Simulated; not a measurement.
# SnMnCl6, a composed functional: a self-consistent calculation at fixed positions

Program: an electronic-structure code (development build), plane waves with its own PAW datasets. The cell is a known structure type with other elements put in, then strained and with its atoms displaced. It was generated, and needn't be a real material.

## Input

Lengths are in Å, energies in eV and positions fractional. Keys for the starting density, mixing and convergence are left out.

```yaml
crystal:
  lattice:
    - [3.319489, 5.748517, 0.001288]
    - [-3.31949, 5.748518, -0.001882]
    - [0.002761, -3.832644, 5.785851]
  atoms:
    - { symbol: Sn, position: [0.953553, 0.015461, 0.984085] }
    - { symbol: Mn, position: [0.513814, 0.49107, 0.476231] }
    - { symbol: Cl, position: [0.454848, 0.84498, 0.271644] }
    - { symbol: Cl, position: [0.997327, 0.411094, 0.232183] }
    - { symbol: Cl, position: [0.782533, 0.00549, 0.241877] }
    - { symbol: Cl, position: [0.543424, 0.233556, 0.777915] }
    - { symbol: Cl, position: [0.933991, 0.569448, 0.687327] }
    - { symbol: Cl, position: [0.163666, 0.005432, 0.737141] }
kpoints:
  mp_grid: { grid: [2, 2, 2], shift: [0, 0, 0] }
magnetization:
  spin_polarized: false
scf:
  occupations: { method: fermi_dirac }
hamiltonian:
  pseudopotentials: { kind: paw }
  xc: { exchange: pbesol, correlation: pbesol, exx: { coeff: 0.221 } }
basis:
  ecutwfc: 420
```

## Result

The hybrid ran on the mesh above. Its free energy and density were then corrected to a 4×4×3 mesh, by adding the change that a PBEsol run showed between the two meshes.

- Free energy: -16244.2597 eV per cell, -2030.5325 eV per atom (its zero depends on the PAW datasets)
- Valence electrons: 71
- k-points at the start of the run: 8
- Spin: not polarised

Electrons near each atom are the smooth valence density's integral over a sphere (radii in Å: Sn 1.40, Mn 1.40, Cl 1.28). The spheres may overlap, only waves up to 11 Å⁻¹ are summed, and the values aren't ionic charges.

| Atom | Electrons |
|---|---|
| Sn 1 | 11.96 |
| Mn 2 | 13.41 |
| Cl 3 | 6.08 |
| Cl 4 | 6.17 |
| Cl 5 | 6.11 |
| Cl 6 | 6.17 |
| Cl 7 | 6.10 |
| Cl 8 | 6.11 |

Long-wave Fourier components of the smooth valence density, as its integral over the cell times exp(-iG·r), in electrons:

| h k l | d, Å | Re | Im |
|---|---|---|---|
| 0 0 1 | 5.786 | -2.94 | -1.26 |
| 1 0 0 | 5.459 | 1.95 | 7.39 |
| 1 1 -1 | 5.457 | 4.09 | 1.76 |
| 0 1 0 | 5.456 | 3.61 | -3.78 |
| 0 1 -1 | 4.795 | 18.9 | -3.61 |
| 1 1 0 | 4.792 | 16.1 | -0.67 |
| 1 0 -1 | 4.791 | 15.8 | -1.55 |
| 1 0 1 | 3.465 | 21.6 | 4.99 |
| 1 1 -2 | 3.463 | 24.0 | -5.11 |
| 0 1 1 | 3.462 | 23.9 | -1.73 |
| 1 -1 0 | 3.320 | 10.9 | 0.17 |
| 1 2 -1 | 3.319 | 8.73 | -3.26 |
| 2 1 -1 | 3.319 | 7.10 | 0.14 |
| 0 1 -2 | 2.973 | -7.40 | -1.00 |

This state isn't known to be the ground state.
